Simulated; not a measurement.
# YV2O8K3, r2SCAN: a self-consistent calculation at fixed positions

Program: an electronic-structure code (development build), plane waves with its own PAW datasets. The cell is strained, with displaced atoms. It was generated, and needn't be a real material.

## Input

Lengths are in Å, energies in eV and positions fractional. Keys for the starting density, mixing and convergence are left out.

```yaml
crystal:
  lattice:
    - [5.94544778, -0.01026749, 0.04659575]
    - [-2.9816158, 5.13050815, -0.02302073]
    - [0.0603682, 0.00041462, 7.60961478]
  atoms:
    - { symbol: "Y", position: [0.00809416, 0.00841247, 0.49722817] }
    - { symbol: V, position: [0.67009642, 0.33596729, 0.74289731] }
    - { symbol: V, position: [0.32892376, 0.65947078, 0.24592227] }
    - { symbol: O, position: [0.66441662, 0.32765659, 0.96150888] }
    - { symbol: O, position: [0.32923975, 0.66334915, 0.04276143] }
    - { symbol: O, position: [0.34644952, 0.18399601, 0.67407946] }
    - { symbol: O, position: [0.82724331, 0.17968948, 0.67748778] }
    - { symbol: O, position: [0.82131072, 0.6535491, 0.67483112] }
    - { symbol: O, position: [0.17635028, 0.34820812, 0.32345626] }
    - { symbol: O, position: [0.156297, 0.81380059, 0.32806661] }
    - { symbol: O, position: [0.65125404, 0.82731287, 0.3226962] }
    - { symbol: K, position: [0.6771925, 0.3423149, 0.2940988] }
    - { symbol: K, position: [0.3308111, 0.66716465, 0.71176642] }
    - { symbol: K, position: [0.9974432, 0.98902606, 0.00017647] }
kpoints:
  mp_grid: { grid: [4, 4, 3], shift: [0.5, 0.5, 0.5] }
magnetization:
  spin_polarized: false
scf:
  occupations: { method: fermi_dirac, width: 0.0493 }
  lower_state_search: "off"
hamiltonian:
  pseudopotentials: { kind: paw }
  xc: r2scan
total_charge: -1
basis:
  ecutwfc: 500
```

## Result

- Free energy: -18879.5476 eV per cell, -1348.5391 eV per atom (its zero depends on the PAW datasets)
- Energy extrapolated to zero smearing: -18879.5175 eV per cell
- Valence electrons: 113
- k-points at the start of the run: 24
- Spin: not polarised

Electrons near each atom are the smooth valence density's integral over a sphere (radii in Å: Y 1.40, V 1.40, O 0.95, K 1.40). The spheres may overlap, only waves up to 11 Å⁻¹ are summed, and the values aren't ionic charges.

| Atom | Electrons |
|---|---|
| Y 1 | 9.14 |
| V 2 | 15.11 |
| V 3 | 15.29 |
| O 4 | 5.75 |
| O 5 | 5.90 |
| O 6 | 5.78 |
| O 7 | 5.82 |
| O 8 | 5.80 |
| O 9 | 5.82 |
| O 10 | 5.77 |
| O 11 | 5.76 |
| K 12 | 7.87 |
| K 13 | 7.87 |
| K 14 | 7.80 |

Long-wave Fourier components of the smooth valence density, as its integral over the cell times exp(-iG·r), in electrons:

| h k l | d, Å | Re | Im |
|---|---|---|---|
| 0 0 1 | 7.609 | -10.4 | -0.28 |
| 1 -1 0 | 5.150 | -4.02 | -0.19 |
| 1 0 0 | 5.135 | -3.04 | 0.05 |
| 0 1 0 | 5.125 | -6.05 | -0.09 |
| 1 -1 1 | 4.292 | 11.7 | 0.47 |
| 1 0 1 | 4.284 | -23.9 | -1.21 |
| 0 1 1 | 4.251 | 12.7 | 1.69 |
| 0 1 -1 | 4.251 | -23.5 | 0.78 |
| 1 -1 -1 | 4.239 | -24.0 | 0.87 |
| 1 0 -1 | 4.230 | 11.6 | 0.49 |
| 0 0 2 | 3.804 | -26.0 | -0.89 |
| 1 -1 2 | 3.080 | 18.1 | -0.75 |
| 1 0 2 | 3.077 | 15.5 | 0.74 |
| 0 1 2 | 3.055 | 18.9 | 0.64 |

This state isn't known to be the ground state.
